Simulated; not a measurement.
# COH, PBE: a self-consistent calculation at fixed positions

Program: an electronic-structure code (development build), plane waves with its own PAW datasets. The system is an isolated atom, molecule or cluster in a periodic box.

## Input

Lengths are in Å, energies in eV and positions fractional. Keys for the starting density, mixing and convergence are left out.

```yaml
crystal:
  lattice:
    - [10.297562, 0.0, 0.0]
    - [0.0, 11.176835, 0.0]
    - [0.0, 0.0, 10.726082]
  atoms:
    - { symbol: C, position: [0.501639939, 0.506242891, 0.493957771] }
    - { symbol: O, position: [0.464338421, 0.427809273, 0.554212493] }
    - { symbol: H, position: [0.535661579, 0.572190727, 0.445787507] }
kpoints:
  mp_grid: { grid: [1, 1, 1], shift: [0.0, 0.0, 0.0] }
magnetization:
  spin_polarized: false
scf:
  occupations: { method: fermi_dirac }
  lower_state_search: "off"
hamiltonian:
  pseudopotentials: { kind: paw }
  xc: pbe
basis:
  ecutwfc: 420
```

## Result

- Free energy: -829.9103 eV per cell, -276.6368 eV per atom (its zero depends on the PAW datasets)
- Energy extrapolated to zero smearing: -829.7978 eV per cell
- Valence electrons: 11
- k-points at the start of the run: 1
- Spin: not polarised

Electrons near each atom are the smooth valence density's integral over a sphere (radii in Å: C 1.06, O 0.95, H 0.66). The spheres may overlap, only waves up to 11 Å⁻¹ are summed, and the values aren't ionic charges.

| Atom | Electrons |
|---|---|
| C 1 | 5.10 |
| O 2 | 5.96 |
| H 3 | 0.98 |

Long-wave Fourier components of the smooth valence density, as its integral over the cell times exp(-iG·r), in electrons:

| h k l | d, Å | Re | Im |
|---|---|---|---|
| 0 1 0 | 11.177 | -9.93 | -2.11 |
| 0 0 1 | 10.726 | -10.2 | 1.58 |
| 1 0 0 | 10.298 | -10.4 | -1.11 |
| 0 1 1 | 7.739 | 10.2 | 0.57 |
| 0 1 -1 | 7.739 | 8.25 | 3.28 |
| 1 1 0 | 7.573 | 8.74 | 2.96 |
| 1 -1 0 | 7.573 | 10.0 | -1.04 |
| 1 0 1 | 7.428 | 10.1 | -0.48 |
| 1 0 -1 | 7.428 | 9.15 | 2.51 |
| 1 1 1 | 6.187 | -9.48 | -1.59 |
| 1 1 -1 | 6.187 | -6.78 | -3.81 |
| 1 -1 1 | 6.187 | -8.82 | 2.40 |
| 1 -1 -1 | 6.187 | -9.80 | -0.51 |
| 0 2 0 | 5.588 | 7.19 | 3.49 |

This state isn't known to be the ground state.
